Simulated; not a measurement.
# AgSbLi2, PBE: a self-consistent calculation at fixed positions

Program: an electronic-structure code (development build), plane waves with its own PAW datasets. The cell is strained, with displaced atoms. It was generated, and needn't be a real material.

## Input

Lengths are in Å, energies in eV and positions fractional. Keys for the starting density, mixing and convergence are left out.

```yaml
crystal:
  lattice:
    - [-0.007115, 3.265656, 3.265005]
    - [3.275336, -0.009182, 3.267072]
    - [3.273536, 3.265923, -0.007383]
  atoms:
    - { symbol: Ag, position: [0.7522, 0.732826, 0.728977] }
    - { symbol: Sb, position: [0.039411, 0.007526, 0.992274] }
    - { symbol: Li, position: [0.30341, 0.243268, 0.207895] }
    - { symbol: Li, position: [0.510954, 0.48937, 0.482937] }
kpoints:
  mp_grid: { grid: [5, 5, 5], shift: [0.5, 0.5, 0.5] }
magnetization:
  spin_polarized: false
scf:
  occupations: { method: fermi_dirac }
  lower_state_search: "off"
hamiltonian:
  pseudopotentials: { kind: paw }
  xc: pbe
basis:
  ecutwfc: 420
```

## Result

- Free energy: -14486.1149 eV per cell, -3621.5287 eV per atom (its zero depends on the PAW datasets)
- Energy extrapolated to zero smearing: -14486.1124 eV per cell
- Valence electrons: 40
- k-points at the start of the run: 63
- Spin: not polarised

Electrons near each atom are the smooth valence density's integral over a sphere (radii in Å: Ag 1.40, Sb 1.40, Li 1.40). The spheres may overlap, only waves up to 11 Å⁻¹ are summed, and the values aren't ionic charges.

| Atom | Electrons |
|---|---|
| Ag 1 | 18.16 |
| Sb 2 | 13.24 |
| Li 3 | 2.75 |
| Li 4 | 2.63 |

Long-wave Fourier components of the smooth valence density, as the integral over the cell of the density times exp(-iG·r), in electrons:

| h k l | d, Å | Re | Im |
|---|---|---|---|
| 0 1 0 | 3.784 | 7.01 | 11.7 |
| 0 0 1 | 3.781 | 7.13 | 12.7 |
| 1 0 0 | 3.781 | 7.68 | 10.1 |
| 1 1 1 | 3.770 | 11.4 | -14.8 |
| 0 1 1 | 3.278 | -3.42 | -3.44 |
| 1 0 1 | 3.270 | -3.95 | -3.26 |
| 1 1 0 | 3.270 | -4.13 | -3.48 |
| 1 -1 0 | 2.318 | 19.7 | -3.38 |
| 1 0 -1 | 2.317 | 19.3 | -4.63 |
| 0 1 -1 | 2.316 | 20.0 | -1.31 |
| 1 2 1 | 2.313 | 19.1 | 1.61 |
| 1 1 2 | 2.312 | 19.1 | 2.88 |
| 2 1 1 | 2.309 | 18.8 | -1.62 |
| 1 -1 -1 | 1.978 | 2.95 | -7.80 |

This state isn't known to be the ground state.
